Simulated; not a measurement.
# Rh3Sn3Tb3, PBE +U: a self-consistent calculation at fixed positions

Program: an electronic-structure code (development build), plane waves with its own PAW datasets. The cell is a known structure type with other elements put in, then strained and with its atoms displaced. It was generated, and needn't be a real material.

## Input

Lengths are in Å, energies in eV and positions fractional. Keys for the starting density, mixing and convergence are left out.

```yaml
crystal:
  lattice:
    - [7.596732, 0.032328, 0.12677]
    - [-3.770369, 6.250244, -0.049406]
    - [0.065083, 0.008287, 3.946234]
  atoms:
    - { symbol: Rh, position: [0.674471, 0.331872, 0.521941], spin: 1.0 }
    - { symbol: Rh, position: [0.334844, 0.682615, 0.495266], spin: 1.0 }
    - { symbol: Sn, position: [0.26258, 0.010981, 0.48976], spin: 0.0 }
    - { symbol: Sn, position: [0.742699, 0.742198, 0.505356], spin: 0.0 }
    - { symbol: Sn, position: [0.992843, 0.261052, 0.480398], spin: 0.0 }
    - { symbol: Rh, position: [0.005843, 0.990594, 0.996887], spin: 1.0 }
    - { symbol: Tb, position: [0.587454, 0.003209, 0.011975], spin: 6.0 }
    - { symbol: Tb, position: [0.409449, 0.398303, 0.002067], spin: 6.0 }
    - { symbol: Tb, position: [0.992023, 0.581503, 0.993199], spin: 6.0 }
kpoints:
  mp_grid: { grid: [3, 3, 5], shift: [0.0, 0.0, 0.0] }
magnetization:
  spin_polarized: true
scf:
  occupations: { method: fermi_dirac }
hamiltonian:
  pseudopotentials: { kind: paw }
  xc: pbe
  hubbard:
    projectors: all-electron-ortho-atomic
    sites: [{ species: Tb, l: f, u_eff: 5.49 }]
basis:
  ecutwfc: 420
```

## Result

- Free energy: -67118.9056 eV per cell, -7457.6562 eV per atom (its zero depends on the PAW datasets)
- Energy extrapolated to zero smearing: -67118.8181 eV per cell
- Valence electrons: 150
- k-points at the start of the run: 23
- Spin: collinear
- Total spin moment of the cell: about 18.4 μB

Electrons near each atom are the smooth valence density's integral over a sphere (radii in Å: Rh 1.40, Sn 1.40, Tb 1.40). The spheres may overlap, only waves up to 11 Å⁻¹ are summed, and the values aren't ionic charges. The spin moments are the program's own, from other spheres that don't overlap.

| Atom | Electrons | Spin moment, μB |
|---|---|---|
| Rh 1 | 16.40 | -0.05 |
| Rh 2 | 16.31 | -0.06 |
| Sn 3 | 12.47 | 0.00 |
| Sn 4 | 12.41 | -0.01 |
| Sn 5 | 12.42 | -0.01 |
| Rh 6 | 16.40 | -0.02 |
| Tb 7 | 16.80 | 6.05 |
| Tb 8 | 16.76 | 6.07 |
| Tb 9 | 16.80 | 6.05 |

Long-wave Fourier components of the smooth valence density, as its integral over the cell times exp(-iG·r), in electrons:

| h k l | d, Å | Re | Im |
|---|---|---|---|
| 1 0 0 | 6.519 | -0.39 | 1.00 |
| 1 -1 0 | 6.470 | -3.17 | -3.50 |
| 0 1 0 | 6.266 | 0.96 | -1.37 |
| 0 0 1 | 3.945 | -1.49 | -0.51 |
| 2 -1 0 | 3.797 | 9.65 | -7.90 |
| 1 1 0 | 3.674 | 7.80 | 3.92 |
| 1 -2 0 | 3.647 | 12.3 | 5.49 |
| 1 0 1 | 3.422 | 4.53 | -0.63 |
| 1 -1 1 | 3.408 | 11.3 | -1.95 |
| 0 1 1 | 3.344 | 5.92 | -3.13 |
| 0 1 -1 | 3.332 | 6.11 | 1.29 |
| 1 0 -1 | 3.330 | 8.84 | -0.76 |
| 1 -1 -1 | 3.329 | 5.28 | -2.27 |
| 2 0 0 | 3.260 | 13.4 | 2.63 |

This state isn't known to be the ground state. An open f shell has many self-consistent states, and a run often ends in a higher one.
